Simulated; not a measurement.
# Zn2Na2B2, a composed functional: a self-consistent calculation at fixed positions

Program: an electronic-structure code (development build), plane waves with its own PAW datasets. The cell is a known structure type with other elements put in, at an estimated volume. It was generated, and needn't be a real material.

## Input

Lengths are in Å, energies in eV and positions fractional. Keys for the starting density, mixing and convergence are left out.

```yaml
crystal:
  lattice:
    - [3.929261, 0.0, 0.0]
    - [0.0, 3.929261, 0.0]
    - [0.0, 0.0, 6.628415]
  atoms:
    - { symbol: Zn, position: [0.75, 0.25, 0.5] }
    - { symbol: Zn, position: [0.25, 0.75, 0.5] }
    - { symbol: Na, position: [0.25, 0.25, 0.153] }
    - { symbol: Na, position: [0.75, 0.75, 0.847] }
    - { symbol: B, position: [0.25, 0.25, 0.721] }
    - { symbol: B, position: [0.75, 0.75, 0.279] }
kpoints:
  mp_grid: { grid: [5, 5, 3], shift: [0.5, 0.5, 0.0] }
magnetization:
  spin_polarized: false
scf:
  occupations: { method: fermi_dirac }
  lower_state_search: "off"
hamiltonian:
  pseudopotentials: { kind: paw }
  xc: { exchange: { rpw86: 0.79, slater: 0.21 }, correlation: lda }
basis:
  ecutwfc: 420
```

## Result

- Free energy: -10019.4830 eV per cell, -1669.9138 eV per atom (its zero depends on the PAW datasets)
- Energy extrapolated to zero smearing: -10019.4287 eV per cell
- Valence electrons: 48
- k-points at the start of the run: 12
- Spin: not polarised

Electrons near each atom are the smooth valence density's integral over a sphere (radii in Å: Zn 1.40, Na 1.40, B 1.15). The spheres may overlap, only waves up to 11 Å⁻¹ are summed, and the values aren't ionic charges.

| Atom | Electrons |
|---|---|
| Zn 1 | 11.29 |
| Zn 2 | 11.29 |
| Na 3 | 8.31 |
| Na 4 | 8.31 |
| B 5 | 2.36 |
| B 6 | 2.36 |

Long-wave Fourier components of the smooth valence density, as its integral over the cell times exp(-iG·r), in electrons:

| h k l | d, Å | Re | Im |
|---|---|---|---|
| 0 0 1 | 6.628 | -13.5 | 0.00 |
| 0 1 1 | 3.380 | -8.19 | 0.00 |
| 0 1 -1 | 3.380 | 8.19 | 0.00 |
| 1 0 1 | 3.380 | -8.19 | 0.00 |
| 1 0 -1 | 3.380 | 8.19 | 0.00 |
| 0 0 2 | 3.314 | 9.89 | 0.00 |
| 1 1 0 | 2.778 | 0.95 | 0.00 |
| 1 -1 0 | 2.778 | -0.95 | 0.00 |
| 1 1 1 | 2.562 | -22.1 | 0.00 |
| 1 1 -1 | 2.562 | -22.1 | 0.00 |
| 1 -1 1 | 2.562 | 22.1 | 0.00 |
| 1 -1 -1 | 2.562 | 22.1 | 0.00 |
| 0 1 2 | 2.533 | -12.2 | 0.00 |
| 0 1 -2 | 2.533 | 12.2 | 0.00 |

This state isn't known to be the ground state.
